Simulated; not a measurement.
# NCOH, HSE06: a self-consistent calculation at fixed positions

Program: an electronic-structure code (development build), plane waves with its own PAW datasets. The system is an isolated atom, molecule or cluster in a periodic box.

## Input

Lengths are in Å, energies in eV and positions fractional. Keys for the starting density, mixing and convergence are left out.

```yaml
crystal:
  lattice:
    - [8.961621, 0.0, 0.0]
    - [0.0, 9.741961, 0.0]
    - [0.0, 0.0, 10.961128]
  atoms:
    - { symbol: "N", position: [0.492255544, 0.424571593, 0.377348013] }
    - { symbol: C, position: [0.516531433, 0.489808459, 0.457811657] }
    - { symbol: O, position: [0.538458551, 0.575428407, 0.556512427] }
    - { symbol: H, position: [0.461541449, 0.545644204, 0.622651987] }
kpoints:
  mp_grid: { grid: [1, 1, 1], shift: [0, 0, 0] }
magnetization:
  spin_polarized: false
scf:
  occupations: { method: fermi_dirac }
hamiltonian:
  pseudopotentials: { kind: paw }
  xc: hse06
basis:
  ecutwfc: 420
```

## Result

- Free energy: -1215.2079 eV per cell, -303.8020 eV per atom (its zero depends on the PAW datasets)
- Valence electrons: 16
- k-points at the start of the run: 1
- Spin: not polarised

Electrons near each atom are the smooth valence density's integral over a sphere (radii in Å: N 1.02, C 1.06, O 0.95, H 0.66). The spheres may overlap, only waves up to 11 Å⁻¹ are summed, and the values aren't ionic charges.

| Atom | Electrons |
|---|---|
| N 1 | 5.41 |
| C 2 | 5.24 |
| O 3 | 5.89 |
| H 4 | 0.86 |

Long-wave Fourier components of the smooth valence density, as its integral over the cell times exp(-iG·r), in electrons:

| h k l | d, Å | Re | Im |
|---|---|---|---|
| 0 0 1 | 10.961 | -13.3 | -1.98 |
| 0 1 0 | 9.742 | -14.0 | 0.36 |
| 1 0 0 | 8.962 | -15.0 | 1.40 |
| 0 1 1 | 7.282 | 8.96 | 0.89 |
| 0 1 -1 | 7.282 | 14.4 | -2.53 |
| 1 0 1 | 6.938 | 11.9 | 0.54 |
| 1 0 -1 | 6.938 | 13.0 | -3.26 |
| 1 1 0 | 6.596 | 12.4 | -1.53 |
| 1 -1 0 | 6.596 | 13.8 | -0.93 |
| 1 1 1 | 5.651 | -7.36 | 0.16 |
| 1 1 -1 | 5.651 | -13.3 | 3.71 |
| 1 -1 1 | 5.651 | -13.7 | -1.07 |
| 1 -1 -1 | 5.651 | -9.41 | 1.96 |
| 0 0 2 | 5.481 | 7.06 | 1.92 |

This state isn't known to be the ground state.
